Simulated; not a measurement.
# Ni2Si2Er, PBE +U: a self-consistent calculation at fixed positions

Program: an electronic-structure code (development build), plane waves with its own PAW datasets. The cell is a crystal's, with a point defect. It was generated, and needn't be a real material.

## Input

Lengths are in Å, energies in eV and positions fractional. Keys for the starting density, mixing and convergence are left out.

```yaml
crystal:
  lattice:
    - [0.034441, 3.800836, 0.030515]
    - [3.621199, 0.034441, -0.12458]
    - [1.986531, 1.878764, -5.048184]
  atoms:
    - { symbol: Ni, position: [0.786246, 0.219505, 0.514844] }
    - { symbol: Si, position: [0.247774, 0.712696, 0.508708] }
    - { symbol: Si, position: [0.349883, 0.368242, 0.244634] }
    - { symbol: Ni, position: [0.679987, 0.595576, 0.716446] }
    - { symbol: Er, position: [0.950021, 0.9097, 0.00087] }
kpoints:
  mp_grid: { grid: [5, 5, 4], shift: [0.0, 0.0, 0.0] }
magnetization:
  spin_polarized: true
scf:
  occupations: { method: fermi_dirac, width: 0.0193 }
hamiltonian:
  pseudopotentials: { kind: paw }
  xc: pbe
  hubbard:
    projectors: all-electron-ortho-atomic
    sites:
      - { species: Er, l: f, u_eff: 6.17 }
      - { species: Ni, l: d, u_eff: 1.87 }
basis:
  ecutwfc: 420
```

## Result

- Free energy: -25036.2336 eV per cell, -5007.2467 eV per atom (its zero depends on the PAW datasets)
- Energy extrapolated to zero smearing: -25036.2317 eV per cell
- Valence electrons: 66
- k-points at the start of the run: 51
- Spin: collinear
- Total spin moment of the cell: about 3.1 μB

Electrons near each atom are the smooth valence density's integral over a sphere (radii in Å: Ni 1.38, Si 1.40, Er 1.40). The spheres may overlap, only waves up to 11 Å⁻¹ are summed, and the values aren't ionic charges. The spin moments are the program's own, from other spheres that don't overlap.

| Atom | Electrons | Spin moment, μB |
|---|---|---|
| Ni 1 | 18.63 | 0.02 |
| Si 2 | 4.24 | 0.00 |
| Si 3 | 4.11 | 0.00 |
| Ni 4 | 18.71 | 0.02 |
| Er 5 | 20.00 | 3.01 |

Long-wave Fourier components of the smooth valence density, as its integral over the cell times exp(-iG·r), in electrons:

| h k l | d, Å | Re | Im |
|---|---|---|---|
| 0 0 1 | 4.992 | -3.55 | 14.8 |
| 1 0 0 | 3.571 | 11.3 | 29.6 |
| 1 0 1 | 3.532 | -2.55 | -15.4 |
| 0 1 1 | 3.474 | 5.40 | 8.92 |
| 0 1 0 | 3.329 | 2.48 | 2.63 |
| 1 1 1 | 2.645 | 8.43 | 12.4 |
| 1 -1 0 | 2.594 | 11.8 | -4.23 |
| 0 1 2 | 2.534 | 23.4 | -6.87 |
| 1 0 -1 | 2.525 | 22.8 | -5.32 |
| 0 0 2 | 2.496 | 13.3 | -7.52 |
| 1 0 2 | 2.483 | 26.4 | 6.85 |
| 1 1 2 | 2.373 | 16.8 | 17.6 |
| 0 1 -1 | 2.371 | 15.8 | 25.4 |
| 1 -1 -1 | 2.360 | 15.1 | -15.2 |

This state isn't known to be the ground state. An open f shell has many self-consistent states, and a run often ends in a higher one.
